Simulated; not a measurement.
# K2Cl2F8, PBE: a self-consistent calculation at fixed positions

Program: an electronic-structure code (development build), plane waves with its own PAW datasets. The cell is a slab in vacuum. It was generated, and needn't be a real material.

## Input

Lengths are in Å, energies in eV and positions fractional. Keys for the starting density, mixing and convergence are left out.

```yaml
crystal:
  lattice:
    - [5.525574, 0.0, 0.0]
    - [-2.78072, -4.797565, 0.0]
    - [0.0, 0.0, 22.16433046]
  atoms:
    - { symbol: K, position: [0.715774, 0.256093, 0.43613138] }
    - { symbol: K, position: [0.046111, 0.918207, 0.64168483] }
    - { symbol: Cl, position: [0.057629, 0.928134, 0.33257547] }
    - { symbol: Cl, position: [0.393601, 0.599095, 0.53944033] }
    - { symbol: F, position: [0.230421, 0.272562, 0.35689201] }
    - { symbol: F, position: [0.564174, 0.94888, 0.5651519] }
    - { symbol: F, position: [0.72247, 0.77001, 0.35879738] }
    - { symbol: F, position: [0.046065, 0.417587, 0.56758949] }
    - { symbol: F, position: [0.245082, 0.772253, 0.35949138] }
    - { symbol: F, position: [0.561343, 0.426351, 0.56514486] }
    - { symbol: F, position: [0.390892, 0.593668, 0.4610411] }
    - { symbol: F, position: [0.708611, 0.250692, 0.66742453] }
kpoints:
  mp_grid: { grid: [4, 4, 1], shift: [0.0, 0.0, 0.0] }
magnetization:
  spin_polarized: false
scf:
  occupations: { method: fermi_dirac }
hamiltonian:
  pseudopotentials: { kind: paw }
  xc: pbe
basis:
  ecutwfc: 420
efield:
  axis: 3
  dipole_correction: true
```

## Result

- Free energy: -11685.9632 eV per cell, -973.8303 eV per atom (its zero depends on the PAW datasets)
- Energy extrapolated to zero smearing: -11685.7720 eV per cell
- Valence electrons: 88
- k-points at the start of the run: 10
- Spin: not polarised

Electrons near each atom are the smooth valence density's integral over a sphere (radii in Å: K 1.40, Cl 1.28, F 0.96). The spheres may overlap, only waves up to 11 Å⁻¹ are summed, and the values aren't ionic charges.

| Atom | Electrons |
|---|---|
| K 1 | 7.76 |
| K 2 | 7.76 |
| Cl 3 | 6.84 |
| Cl 4 | 7.00 |
| F 5 | 6.66 |
| F 6 | 6.63 |
| F 7 | 6.68 |
| F 8 | 6.64 |
| F 9 | 6.66 |
| F 10 | 6.65 |
| F 11 | 6.68 |
| F 12 | 6.56 |

Long-wave Fourier components of the smooth valence density, as the integral over the cell of the density times exp(-iG·r), in electrons:

| h k l | d, Å | Re | Im |
|---|---|---|---|
| 0 0 1 | 22.164 | -66.3 | -4.27 |
| 0 0 2 | 11.082 | 18.6 | 2.55 |
| 0 0 3 | 7.388 | 19.4 | 5.72 |
| 0 0 4 | 5.541 | -25.9 | -15.3 |
| 0 1 0 | 4.798 | -3.70 | 0.92 |
| 1 -1 0 | 4.796 | -0.64 | 5.54 |
| 1 0 0 | 4.781 | -6.64 | -1.19 |
| 0 1 1 | 4.689 | 16.7 | -2.02 |
| 0 1 -1 | 4.689 | -1.59 | 1.31 |
| 1 -1 1 | 4.688 | 4.35 | -17.8 |
| 1 -1 -1 | 4.688 | 0.21 | 0.77 |
| 1 0 1 | 4.673 | 0.04 | -0.84 |
| 1 0 -1 | 4.673 | 19.2 | 2.71 |
| 0 0 5 | 4.433 | 8.96 | 19.5 |

This state isn't known to be the ground state.
